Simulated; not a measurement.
# Cu2Te4SiGa, r2SCAN: a self-consistent calculation at fixed positions

Program: an electronic-structure code (development build), plane waves with its own PAW datasets. The cell is a crystal's, with a point defect. It was generated, and needn't be a real material.

## Input

Lengths are in Å, energies in eV and positions fractional. Keys for the starting density, mixing and convergence are left out.

```yaml
crystal:
  lattice:
    - [-0.182589, 6.078779, 0.093485]
    - [5.691955, -0.182589, -0.186377]
    - [2.939848, 2.855219, -5.782259]
  atoms:
    - { symbol: Cu, position: [0.994846, 0.003202, 0.99045] }
    - { symbol: Cu, position: [0.722441, 0.293762, 0.500007] }
    - { symbol: Te, position: [0.332186, 0.406323, 0.71749] }
    - { symbol: Te, position: [0.595933, 0.11524, 0.301646] }
    - { symbol: Te, position: [0.878513, 0.86363, 0.774741] }
    - { symbol: Te, position: [0.147244, 0.643452, 0.218201] }
    - { symbol: Si, position: [0.494206, 0.459835, 0.029933] }
    - { symbol: Ga, position: [0.28103, 0.801451, 0.492276] }
kpoints:
  mp_grid: { grid: [4, 4, 3], shift: [0.5, 0.0, 0.5] }
magnetization:
  spin_polarized: false
scf:
  occupations: { method: fermi_dirac }
  lower_state_search: "off"
hamiltonian:
  pseudopotentials: { kind: paw }
  xc: r2scan
basis:
  ecutwfc: 500
```

## Result

- Free energy: -45667.5197 eV per cell, -5708.4400 eV per atom (its zero depends on the PAW datasets)
- Energy extrapolated to zero smearing: -45667.4770 eV per cell
- Valence electrons: 119
- k-points at the start of the run: 24
- Spin: not polarised

Electrons near each atom are the smooth valence density's integral over a sphere (radii in Å: Cu 1.40, Te 1.40, Si 1.40, Ga 1.40). The spheres may overlap, only waves up to 11 Å⁻¹ are summed, and the values aren't ionic charges.

| Atom | Electrons |
|---|---|
| Cu 1 | 18.85 |
| Cu 2 | 18.61 |
| Te 3 | 14.42 |
| Te 4 | 14.68 |
| Te 5 | 14.29 |
| Te 6 | 14.24 |
| Si 7 | 3.32 |
| Ga 8 | 12.92 |

Long-wave Fourier components of the smooth valence density, as its integral over the cell times exp(-iG·r), in electrons:

| h k l | d, Å | Re | Im |
|---|---|---|---|
| 0 0 1 | 5.725 | -11.1 | 0.57 |
| 1 0 0 | 5.426 | 9.64 | 0.97 |
| 1 0 1 | 5.299 | 26.1 | 0.86 |
| 0 1 1 | 5.219 | 14.3 | 10.6 |
| 0 1 0 | 4.961 | 12.9 | -2.72 |
| 1 -1 0 | 4.276 | -8.12 | -4.95 |
| 1 1 1 | 4.025 | -6.93 | 4.19 |
| 1 -1 -1 | 3.543 | 46.7 | -33.8 |
| 1 1 2 | 3.334 | 39.9 | -42.0 |
| 1 -1 1 | 3.319 | 35.9 | 47.4 |
| 1 0 -1 | 3.273 | 25.6 | -11.3 |
| 0 1 2 | 3.265 | 15.6 | 4.61 |
| 1 1 0 | 3.253 | 38.4 | 33.9 |
| 1 0 2 | 3.190 | -3.06 | 9.24 |

This state isn't known to be the ground state.
